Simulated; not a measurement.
# Mn4Ge8, PBE with spin-orbit coupling: a self-consistent calculation at fixed positions

Program: an electronic-structure code (development build), plane waves with its own PAW datasets. The cell is a known structure type with other elements put in, then strained and with its atoms displaced. It was generated, and needn't be a real material.

## Input

Lengths are in Å, energies in eV and positions fractional. Keys for the starting density, mixing and convergence are left out.

```yaml
crystal:
  lattice:
    - [6.449762, 0.009978, 0.00865]
    - [0.005832, 3.777927, -0.003878]
    - [0.010028, -0.007693, 7.494032]
  atoms:
    - { symbol: Mn, position: [0.125636, 0.223432, 0.035805] }
    - { symbol: Mn, position: [0.329658, 0.725127, 0.583092] }
    - { symbol: Mn, position: [0.637849, 0.266721, 0.433553] }
    - { symbol: Mn, position: [0.860378, 0.746673, 0.928295] }
    - { symbol: Ge, position: [0.293494, 0.236054, 0.359395] }
    - { symbol: Ge, position: [0.22979, 0.737, 0.864962] }
    - { symbol: Ge, position: [0.722589, 0.199306, 0.13752] }
    - { symbol: Ge, position: [0.752616, 0.720019, 0.616778] }
    - { symbol: Ge, position: [0.023507, 0.211664, 0.649508] }
    - { symbol: Ge, position: [0.478272, 0.778059, 0.175375] }
    - { symbol: Ge, position: [0.521956, 0.249152, 0.835549] }
    - { symbol: Ge, position: [0.985038, 0.735373, 0.31864] }
kpoints:
  mp_grid: { grid: [3, 5, 3], shift: [0.5, 0.0, 0.0] }
magnetization:
  noncollinear: true
  spin_orbit: true
scf:
  occupations: { method: fermi_dirac }
hamiltonian:
  pseudopotentials: { kind: paw_fr }
  xc: pbe
basis:
  ecutwfc: 420
```

## Result

- Free energy: -49950.3256 eV per cell, -4162.5271 eV per atom (its zero depends on the PAW datasets)
- Energy extrapolated to zero smearing: -49950.0643 eV per cell
- Valence electrons: 172
- k-points at the start of the run: 23
- Spin: spinor wavefunctions, with every site's spin moment under 0.01 μB

Electrons near each atom are the smooth valence density's integral over a sphere (radii in Å: Mn 1.40, Ge 1.40). The spheres may overlap, only waves up to 11 Å⁻¹ are summed, and the values aren't ionic charges.

| Atom | Electrons |
|---|---|
| Mn 1 | 14.60 |
| Mn 2 | 14.70 |
| Mn 3 | 14.83 |
| Mn 4 | 14.61 |
| Ge 5 | 13.30 |
| Ge 6 | 13.56 |
| Ge 7 | 13.42 |
| Ge 8 | 13.31 |
| Ge 9 | 12.93 |
| Ge 10 | 13.11 |
| Ge 11 | 12.86 |
| Ge 12 | 12.82 |

Long-wave Fourier components of the smooth valence density, as its integral over the cell times exp(-iG·r), in electrons:

| h k l | d, Å | Re | Im |
|---|---|---|---|
| 0 0 1 | 7.494 | -0.13 | 1.09 |
| 1 0 0 | 6.450 | -0.78 | -1.07 |
| 1 0 1 | 4.895 | 11.6 | 6.04 |
| 1 0 -1 | 4.882 | 3.88 | -6.59 |
| 0 1 0 | 3.778 | 3.61 | 0.54 |
| 0 0 2 | 3.747 | 5.81 | 1.29 |
| 0 1 -1 | 3.376 | 18.5 | 5.01 |
| 0 1 1 | 3.371 | -5.64 | -4.40 |
| 1 1 0 | 3.264 | 3.40 | 7.24 |
| 1 -1 0 | 3.256 | -0.49 | -7.90 |
| 1 0 2 | 3.244 | 16.1 | 0.57 |
| 1 0 -2 | 3.236 | -4.77 | 2.65 |
| 2 0 0 | 3.225 | -8.84 | -3.24 |
| 1 1 -1 | 2.993 | -7.52 | -2.68 |

A later search on this cell and these settings reached a state 120 meV per atom lower, so the state above isn't the ground state.
